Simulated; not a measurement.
# Ba2O6Ti2, r2SCAN: a self-consistent calculation at fixed positions

Program: an electronic-structure code (development build), plane waves with its own PAW datasets. The cell matches entry 4124842 of the Crystallography Open Database, at 0.968 times its volume per atom.

## Input

Lengths are in Å, energies in eV and positions fractional. Keys for the starting density, mixing and convergence are left out.

```yaml
crystal:
  lattice:
    - [3.99031441, 3.99031441, 0.0]
    - [3.99031441, -3.99031441, 0.0]
    - [0.0, 0.0, 3.99031441]
  atoms:
    - { symbol: Ba, position: [0.0, 0.0, 0.0] }
    - { symbol: Ba, position: [0.5, 0.5, 0.0] }
    - { symbol: O, position: [0.0, 0.5, 0.0] }
    - { symbol: O, position: [0.5, 0.0, 0.0] }
    - { symbol: O, position: [0.25, 0.75, 0.5] }
    - { symbol: O, position: [0.75, 0.25, 0.5] }
    - { symbol: O, position: [0.25, 0.25, 0.5] }
    - { symbol: O, position: [0.75, 0.75, 0.5] }
    - { symbol: Ti, position: [0.0, 0.5, 0.5] }
    - { symbol: Ti, position: [0.5, 0.0, 0.5] }
kpoints:
  mp_grid: { grid: [3, 3, 5], shift: [0.0, 0.0, 0.0] }
magnetization:
  spin_polarized: true
scf:
  occupations: { method: fermi_dirac }
hamiltonian:
  pseudopotentials: { kind: paw }
  xc: r2scan
basis:
  ecutwfc: 500
```

## Result

- Free energy: -20367.5786 eV per cell, -2036.7579 eV per atom (its zero depends on the PAW datasets)
- Energy extrapolated to zero smearing: -20367.5786 eV per cell
- Valence electrons: 80
- k-points at the start of the run: 9
- Spin: collinear, with every site's spin moment under 0.01 μB

Electrons near each atom are the smooth valence density's integral over a sphere (radii in Å: Ba 1.40, O 0.95, Ti 1.40). The spheres may overlap, only waves up to 11 Å⁻¹ are summed, and the values aren't ionic charges.

| Atom | Electrons |
|---|---|
| Ba 1 | 7.44 |
| Ba 2 | 7.44 |
| O 3 | 5.75 |
| O 4 | 5.75 |
| O 5 | 5.75 |
| O 6 | 5.75 |
| O 7 | 5.75 |
| O 8 | 5.75 |
| Ti 9 | 11.67 |
| Ti 10 | 11.67 |

Long-wave Fourier components of the smooth valence density, as its integral over the cell times exp(-iG·r), in electrons:

| h k l | d, Å | Re | Im |
|---|---|---|---|
| 0 0 1 | 3.990 | -17.0 | 0.00 |
| 1 1 0 | 3.990 | -17.0 | 0.00 |
| 1 -1 0 | 3.990 | -17.0 | 0.00 |
| 0 2 0 | 2.822 | 10.9 | 0.00 |
| 1 1 1 | 2.822 | 10.9 | 0.00 |
| 1 1 -1 | 2.822 | 10.9 | 0.00 |
| 1 -1 1 | 2.822 | 10.9 | 0.00 |
| 1 -1 -1 | 2.822 | 10.9 | 0.00 |
| 2 0 0 | 2.822 | 10.9 | 0.00 |
| 0 2 1 | 2.304 | 14.2 | 0.00 |
| 0 2 -1 | 2.304 | 14.2 | 0.00 |
| 2 0 1 | 2.304 | 14.2 | 0.00 |
| 2 0 -1 | 2.304 | 14.2 | 0.00 |
| 0 0 2 | 1.995 | 29.6 | 0.00 |

This state isn't known to be the ground state.
